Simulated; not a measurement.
# Cs3Ga9Al, PBE: a self-consistent calculation at fixed positions

Program: an electronic-structure code (development build), plane waves with its own PAW datasets. The cell is a crystal's, with a point defect. It was generated, and needn't be a real material.

## Input

Lengths are in Å, energies in eV and positions fractional. Keys for the starting density, mixing and convergence are left out.

```yaml
crystal:
  lattice:
    - [-0.04807, 6.568596, -0.006326]
    - [6.512726, -0.04807, -0.001196]
    - [3.233809, 3.268094, -8.306833]
  atoms:
    - { symbol: Cs, position: [0.99503, 0.024216, 0.004831] }
    - { symbol: Ga, position: [0.628222, 0.30452, 0.776244] }
    - { symbol: Ga, position: [0.758388, 0.399138, 0.21471] }
    - { symbol: Ga, position: [0.574569, 0.90553, 0.775906] }
    - { symbol: Ga, position: [0.060232, 0.422815, 0.219212] }
    - { symbol: Ga, position: [0.499459, 0.473411, 0.03109] }
    - { symbol: Ga, position: [0.734407, 0.545855, 0.440456] }
    - { symbol: Ga, position: [0.469927, 0.229194, 0.546617] }
    - { symbol: Ga, position: [0.751735, 0.966817, 0.452975] }
    - { symbol: Ga, position: [0.935443, 0.209426, 0.575715] }
    - { symbol: Cs, position: [0.385506, 0.876906, 0.259981] }
    - { symbol: Cs, position: [0.095922, 0.623382, 0.76262] }
    - { symbol: Al, position: [0.663456, 0.689776, 0.647611] }
kpoints:
  mp_grid: { grid: [3, 3, 2], shift: [0.0, 0.5, 0.5] }
magnetization:
  spin_polarized: false
scf:
  occupations: { method: fermi_dirac }
  lower_state_search: "off"
hamiltonian:
  pseudopotentials: { kind: paw }
  xc: pbe
basis:
  ecutwfc: 420
```

## Result

- Free energy: -51592.2693 eV per cell, -3968.6361 eV per atom (its zero depends on the PAW datasets)
- Energy extrapolated to zero smearing: -51592.1569 eV per cell
- Valence electrons: 147
- k-points at the start of the run: 9
- Spin: not polarised

Electrons near each atom are the smooth valence density's integral over a sphere (radii in Å: Cs 1.40, Ga 1.40, Al 1.40). The spheres may overlap, only waves up to 11 Å⁻¹ are summed, and the values aren't ionic charges.

| Atom | Electrons |
|---|---|
| Cs 1 | 6.70 |
| Ga 2 | 12.12 |
| Ga 3 | 12.38 |
| Ga 4 | 12.22 |
| Ga 5 | 12.28 |
| Ga 6 | 11.79 |
| Ga 7 | 12.23 |
| Ga 8 | 11.97 |
| Ga 9 | 12.31 |
| Ga 10 | 11.94 |
| Cs 11 | 6.70 |
| Cs 12 | 6.72 |
| Al 13 | 2.98 |

Long-wave Fourier components of the smooth valence density, as its integral over the cell times exp(-iG·r), in electrons:

| h k l | d, Å | Re | Im |
|---|---|---|---|
| 0 0 1 | 8.303 | -18.5 | 0.68 |
| 1 0 1 | 6.112 | -4.18 | -37.0 |
| 1 0 0 | 6.104 | -14.6 | 40.7 |
| 0 1 1 | 6.064 | -12.1 | 28.2 |
| 0 1 0 | 6.062 | -15.2 | -25.9 |
| 1 -1 0 | 4.659 | -11.8 | -1.08 |
| 1 1 1 | 4.591 | -5.27 | 2.22 |
| 1 0 2 | 4.237 | -12.2 | -2.26 |
| 1 0 -1 | 4.229 | -1.52 | -2.81 |
| 0 1 2 | 4.218 | -10.5 | 2.75 |
| 0 1 -1 | 4.217 | -13.8 | -11.5 |
| 0 0 2 | 4.152 | -3.32 | -7.30 |
| 1 -1 1 | 4.065 | 2.82 | -1.50 |
| 1 -1 -1 | 4.061 | 5.97 | -1.09 |

This state isn't known to be the ground state.
